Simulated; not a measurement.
# Na5SCoO2, r2SCAN: a self-consistent calculation at fixed positions

Program: an electronic-structure code (development build), plane waves with its own PAW datasets. The cell is a slab in vacuum. It was generated, and needn't be a real material.

## Input

Lengths are in Å, energies in eV and positions fractional. Keys for the starting density, mixing and convergence are left out.

```yaml
crystal:
  lattice:
    - [8.337277, 0.0, 0.0]
    - [0.059645, -6.479326, 0.0]
    - [0.0, 0.0, 13.056904]
  atoms:
    - { symbol: Na, position: [0.492445, 0.624116, 0.188743] }
    - { symbol: S, position: [0.475469, 0.129841, 0.183406] }
    - { symbol: Na, position: [0.266393, 0.380228, 0.062451] }
    - { symbol: Na, position: [0.251937, 0.894784, 0.062929] }
    - { symbol: Na, position: [0.730761, 0.379075, 0.069514] }
    - { symbol: Na, position: [0.758115, 0.865734, 0.061282] }
    - { symbol: Co, position: [0.013039, 0.619028, 0.189099] }
    - { symbol: O, position: [0.222793, 0.62425, 0.180913] }
    - { symbol: O, position: [0.776704, 0.599199, 0.178875] }
kpoints:
  mp_grid: { grid: [2, 3, 1], shift: [0.0, 0.0, 0.0] }
magnetization:
  spin_polarized: false
scf:
  occupations: { method: gaussian, width: 0.0109 }
  lower_state_search: "off"
hamiltonian:
  pseudopotentials: { kind: paw }
  xc: r2scan
basis:
  ecutwfc: 500
```

## Result

- Free energy: -14615.5576 eV per cell, -1623.9508 eV per atom (its zero depends on the PAW datasets)
- Energy extrapolated to zero smearing: -14615.5559 eV per cell
- Valence electrons: 80
- k-points at the start of the run: 4
- Spin: not polarised

Electrons near each atom are the smooth valence density's integral over a sphere (radii in Å: Na 1.40, S 1.32, Co 1.39, O 0.95). The spheres may overlap, only waves up to 11 Å⁻¹ are summed, and the values aren't ionic charges.

| Atom | Electrons |
|---|---|
| Na 1 | 8.28 |
| S 2 | 5.10 |
| Na 3 | 8.30 |
| Na 4 | 8.25 |
| Na 5 | 8.39 |
| Na 6 | 8.23 |
| Co 7 | 16.76 |
| O 8 | 5.62 |
| O 9 | 5.56 |

Long-wave Fourier components of the smooth valence density, as its integral over the cell times exp(-iG·r), in electrons:

| h k l | d, Å | Re | Im |
|---|---|---|---|
| 0 0 1 | 13.057 | 48.9 | -53.8 |
| 1 0 0 | 8.337 | 2.58 | -2.63 |
| 1 0 1 | 7.027 | -1.99 | -4.39 |
| 1 0 -1 | 7.027 | 2.12 | 2.21 |
| 0 0 2 | 6.529 | -5.85 | -53.3 |
| 0 1 0 | 6.479 | -22.6 | 20.0 |
| 0 1 1 | 5.804 | 9.31 | 28.6 |
| 0 1 -1 | 5.804 | -26.6 | -13.0 |
| 1 0 2 | 5.140 | -5.44 | -0.52 |
| 1 0 -2 | 5.140 | -3.03 | 3.02 |
| 1 1 0 | 5.139 | -8.71 | 10.2 |
| 1 -1 0 | 5.093 | -9.08 | -11.9 |
| 1 1 1 | 4.782 | 5.19 | 11.8 |
| 1 1 -1 | 4.782 | -11.8 | -3.33 |

This state isn't known to be the ground state.
